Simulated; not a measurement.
# HGeGaCa, HSE06 with spin-orbit coupling: a self-consistent calculation at fixed positions

Program: an electronic-structure code (development build), plane waves with its own PAW datasets. The cell is a known structure type with other elements put in, at an estimated volume. It was generated, and needn't be a real material.

## Input

Lengths are in Å, energies in eV and positions fractional. Keys for the starting density, mixing and convergence are left out.

```yaml
crystal:
  lattice:
    - [2.141358, 3.708937, 0.0]
    - [-2.141358, 3.708937, 0.0]
    - [0.0, 0.0, 4.851799]
  atoms:
    - { symbol: H, position: [0.6667, 0.6666, 0.964] }
    - { symbol: Ge, position: [0.3333, 0.3334, 0.4465] }
    - { symbol: Ga, position: [0.6667, 0.6666, 0.6164] }
    - { symbol: Ca, position: [0.0, 0.0, 0.0] }
kpoints:
  mp_grid: { grid: [3, 3, 2], shift: [0, 0, 0] }
magnetization:
  noncollinear: true
  spin_orbit: true
scf:
  occupations: { method: cold, width: 0.2508 }
hamiltonian:
  pseudopotentials: { kind: paw_fr }
  xc: hse06
basis:
  ecutwfc: 420
```

## Result

The hybrid ran on the mesh above. Its free energy and density were then corrected to a 5×5×4 mesh, by adding the change that a PBE run showed between the two meshes.

- Free energy: -9913.0978 eV per cell, -2478.2744 eV per atom (its zero depends on the PAW datasets)
- Valence electrons: 38
- k-points at the start of the run: 8
- Spin: spinor wavefunctions, with every site's spin moment under 0.01 μB

Electrons near each atom are the smooth valence density's integral over a sphere (radii in Å: H 0.66, Ge 1.40, Ga 1.40, Ca 1.40). The spheres may overlap, only waves up to 11 Å⁻¹ are summed, and the values aren't ionic charges.

| Atom | Electrons |
|---|---|
| H 1 | 0.68 |
| Ge 2 | 12.97 |
| Ga 3 | 12.21 |
| Ca 4 | 8.35 |

Long-wave Fourier components of the smooth valence density, as its integral over the cell times exp(-iG·r), in electrons:

| h k l | d, Å | Re | Im |
|---|---|---|---|
| 0 0 1 | 4.852 | -11.1 | 3.65 |
| 0 1 0 | 3.709 | -4.43 | -0.01 |
| 1 0 0 | 3.709 | -4.42 | -0.01 |
| 1 1 0 | 3.709 | -4.42 | 0.01 |
| 0 1 1 | 2.947 | 4.89 | 1.13 |
| 0 1 -1 | 2.947 | 21.1 | 4.09 |
| 1 0 1 | 2.947 | 4.87 | 1.13 |
| 1 0 -1 | 2.947 | 21.1 | 4.09 |
| 1 1 1 | 2.947 | 21.1 | -4.09 |
| 1 1 -1 | 2.947 | 4.87 | -1.13 |
| 0 0 2 | 2.426 | 12.5 | -2.48 |
| 1 -1 0 | 2.141 | 19.4 | 0.00 |
| 1 2 0 | 2.141 | 19.4 | 0.00 |
| 2 1 0 | 2.141 | 19.4 | 0.00 |

This state isn't known to be the ground state.
